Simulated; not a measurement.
# SnHfPd, HSE06: a self-consistent calculation at fixed positions

Program: an electronic-structure code (development build), plane waves with its own PAW datasets. The cell is strained, with displaced atoms. It was generated, and needn't be a real material.

## Input

Lengths are in Å, energies in eV and positions fractional. Keys for the starting density, mixing and convergence are left out.

```yaml
crystal:
  lattice:
    - [0.033383, 3.166458, 3.189242]
    - [3.199419, -0.002604, 3.225229]
    - [3.195001, 3.198026, 0.001815]
  atoms:
    - { symbol: Sn, position: [0.491586, 0.517141, 0.492773] }
    - { symbol: Hf, position: [0.020727, 0.98217, 0.00528] }
    - { symbol: Pd, position: [0.233383, 0.262388, 0.275495] }
kpoints:
  mp_grid: { grid: [3, 3, 3], shift: [0, 0, 0] }
magnetization:
  spin_polarized: false
scf:
  occupations: { method: fermi_dirac }
hamiltonian:
  pseudopotentials: { kind: paw }
  xc: hse06
basis:
  ecutwfc: 420
```

## Result

The hybrid ran on the mesh above. Its free energy and density were then corrected to a 5×5×5 mesh, by adding the change that a PBE run showed between the two meshes.

- Free energy: -28727.6467 eV per cell, -9575.8822 eV per atom (its zero depends on the PAW datasets)
- Valence electrons: 58
- k-points at the start of the run: 14
- Spin: not polarised

Electrons near each atom are the smooth valence density's integral over a sphere (radii in Å: Sn 1.40, Hf 1.40, Pd 1.40). The spheres may overlap, only waves up to 11 Å⁻¹ are summed, and the values aren't ionic charges.

| Atom | Electrons |
|---|---|
| Sn 1 | 12.41 |
| Hf 2 | 23.79 |
| Pd 3 | 17.65 |

Long-wave Fourier components of the smooth valence density, as the integral over the cell of the density times exp(-iG·r), in electrons:

| h k l | d, Å | Re | Im |
|---|---|---|---|
| 0 1 0 | 3.700 | 8.74 | -10.2 |
| 1 1 1 | 3.696 | 11.7 | 12.4 |
| 0 0 1 | 3.693 | 7.71 | -14.3 |
| 1 0 0 | 3.645 | 11.1 | -16.3 |
| 1 1 0 | 3.206 | 14.4 | -1.12 |
| 1 0 1 | 3.183 | 14.0 | -1.40 |
| 0 1 1 | 3.180 | 14.6 | 3.77 |
| 1 2 1 | 2.271 | 28.4 | -1.71 |
| 0 1 -1 | 2.271 | 28.4 | 1.79 |
| 1 1 2 | 2.260 | 28.1 | -3.46 |
| 2 1 1 | 2.247 | 28.2 | -2.48 |
| 1 0 -1 | 2.244 | 28.0 | 0.96 |
| 1 -1 0 | 2.240 | 27.6 | -0.77 |
| 1 2 0 | 1.941 | 7.08 | 8.82 |

This state isn't known to be the ground state.
